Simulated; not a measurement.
# MgPbLi2, PBE: a self-consistent calculation at fixed positions

Program: an electronic-structure code (development build), plane waves with its own PAW datasets. The cell matches entry 1522014 of the Crystallography Open Database, at 1.005 times its volume per atom.

## Input

Lengths are in Å, energies in eV and positions fractional. Keys for the starting density, mixing and convergence are left out.

```yaml
crystal:
  lattice:
    - [0.0, 3.395639, 3.395639]
    - [3.395639, 0.0, 3.395639]
    - [3.395639, 3.395639, 0.0]
  atoms:
    - { symbol: Mg, position: [0.0, 0.0, 0.0] }
    - { symbol: Pb, position: [0.5, 0.5, 0.5] }
    - { symbol: Li, position: [0.25, 0.25, 0.25] }
    - { symbol: Li, position: [0.75, 0.75, 0.75] }
kpoints:
  mp_grid: { grid: [5, 5, 5], shift: [0.0, 0.0, 0.0] }
magnetization:
  spin_polarized: false
scf:
  occupations: { method: fermi_dirac }
  lower_state_search: "off"
hamiltonian:
  pseudopotentials: { kind: paw }
  xc: pbe
basis:
  ecutwfc: 420
```

## Result

- Free energy: -14240.6168 eV per cell, -3560.1542 eV per atom (its zero depends on the PAW datasets)
- Energy extrapolated to zero smearing: -14240.5952 eV per cell
- Valence electrons: 30
- k-points at the start of the run: 10
- Spin: not polarised

Electrons near each atom are the smooth valence density's integral over a sphere (radii in Å: Mg 1.40, Pb 1.40, Li 1.40). The spheres may overlap, only waves up to 11 Å⁻¹ are summed, and the values aren't ionic charges.

| Atom | Electrons |
|---|---|
| Mg 1 | 8.82 |
| Pb 2 | 12.12 |
| Li 3 | 2.71 |
| Li 4 | 2.71 |

Long-wave Fourier components of the smooth valence density, as its integral over the cell times exp(-iG·r), in electrons:

| h k l | d, Å | Re | Im |
|---|---|---|---|
| 0 0 1 | 3.921 | -1.65 | 0.00 |
| 0 1 0 | 3.921 | -1.65 | 0.00 |
| 1 0 0 | 3.921 | -1.65 | 0.00 |
| 1 1 1 | 3.921 | -1.65 | 0.00 |
| 0 1 1 | 3.396 | 11.9 | 0.00 |
| 1 0 1 | 3.396 | 11.9 | 0.00 |
| 1 1 0 | 3.396 | 11.9 | 0.00 |
| 0 1 -1 | 2.401 | 15.2 | 0.00 |
| 1 0 -1 | 2.401 | 15.2 | 0.00 |
| 1 1 2 | 2.401 | 15.2 | 0.00 |
| 1 2 1 | 2.401 | 15.2 | 0.00 |
| 1 -1 0 | 2.401 | 15.2 | 0.00 |
| 2 1 1 | 2.401 | 15.2 | 0.00 |
| 0 1 2 | 2.048 | 1.47 | 0.00 |

This state isn't known to be the ground state.
